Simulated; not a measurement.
# YSn3, r2SCAN: a self-consistent calculation at fixed positions

Program: an electronic-structure code (development build), plane waves with its own PAW datasets. The cell is a known structure type with other elements put in, at an estimated volume, with no exact symmetry. It was generated, and needn't be a real material.

## Input

Lengths are in Å, energies in eV and positions fractional. Keys for the starting density, mixing and convergence are left out.

```yaml
crystal:
  lattice:
    - [4.74109506, -0.00164576, 0.0187253]
    - [-0.00164576, 4.73691666, 0.0249894]
    - [0.0187253, 0.0249894, 4.73614877]
  atoms:
    - { symbol: "Y", position: [0.999748, 0.006928, 0.023529] }
    - { symbol: Sn, position: [0.968486, 0.494882, 0.521676] }
    - { symbol: Sn, position: [0.486753, 0.015367, 0.493689] }
    - { symbol: Sn, position: [0.501167, 0.484755, 0.977556] }
kpoints:
  mp_grid: { grid: [4, 4, 4], shift: [0.5, 0.5, 0.0] }
magnetization:
  spin_polarized: false
scf:
  occupations: { method: fermi_dirac }
  lower_state_search: "off"
hamiltonian:
  pseudopotentials: { kind: paw }
  xc: r2scan
basis:
  ecutwfc: 500
```

## Result

- Free energy: -21977.2481 eV per cell, -5494.3120 eV per atom (its zero depends on the PAW datasets)
- Energy extrapolated to zero smearing: -21977.2190 eV per cell
- Valence electrons: 53
- k-points at the start of the run: 32
- Spin: not polarised

Electrons near each atom are the smooth valence density's integral over a sphere (radii in Å: Y 1.40, Sn 1.40). The spheres may overlap, only waves up to 11 Å⁻¹ are summed, and the values aren't ionic charges.

| Atom | Electrons |
|---|---|
| Y 1 | 8.79 |
| Sn 2 | 12.23 |
| Sn 3 | 12.22 |
| Sn 4 | 12.23 |

Long-wave Fourier components of the smooth valence density, as its integral over the cell times exp(-iG·r), in electrons:

| h k l | d, Å | Re | Im |
|---|---|---|---|
| 1 0 0 | 4.741 | -3.40 | 1.32 |
| 0 1 0 | 4.737 | -3.23 | -2.79 |
| 0 0 1 | 4.736 | -3.31 | 1.42 |
| 0 1 1 | 3.367 | -3.04 | -3.65 |
| 1 0 1 | 3.364 | -3.19 | -1.51 |
| 1 -1 0 | 3.352 | -2.94 | -3.70 |
| 1 1 0 | 3.350 | -2.95 | -1.39 |
| 1 0 -1 | 3.337 | -2.64 | -0.35 |
| 0 1 -1 | 3.332 | -3.22 | 3.68 |
| 1 1 1 | 2.752 | 26.9 | 1.72 |
| 1 -1 -1 | 2.739 | 26.4 | 2.36 |
| 1 -1 1 | 2.734 | 26.8 | 1.66 |
| 1 1 -1 | 2.718 | 26.3 | 2.36 |
| 2 0 0 | 2.370 | 22.4 | 3.47 |

This state isn't known to be the ground state.
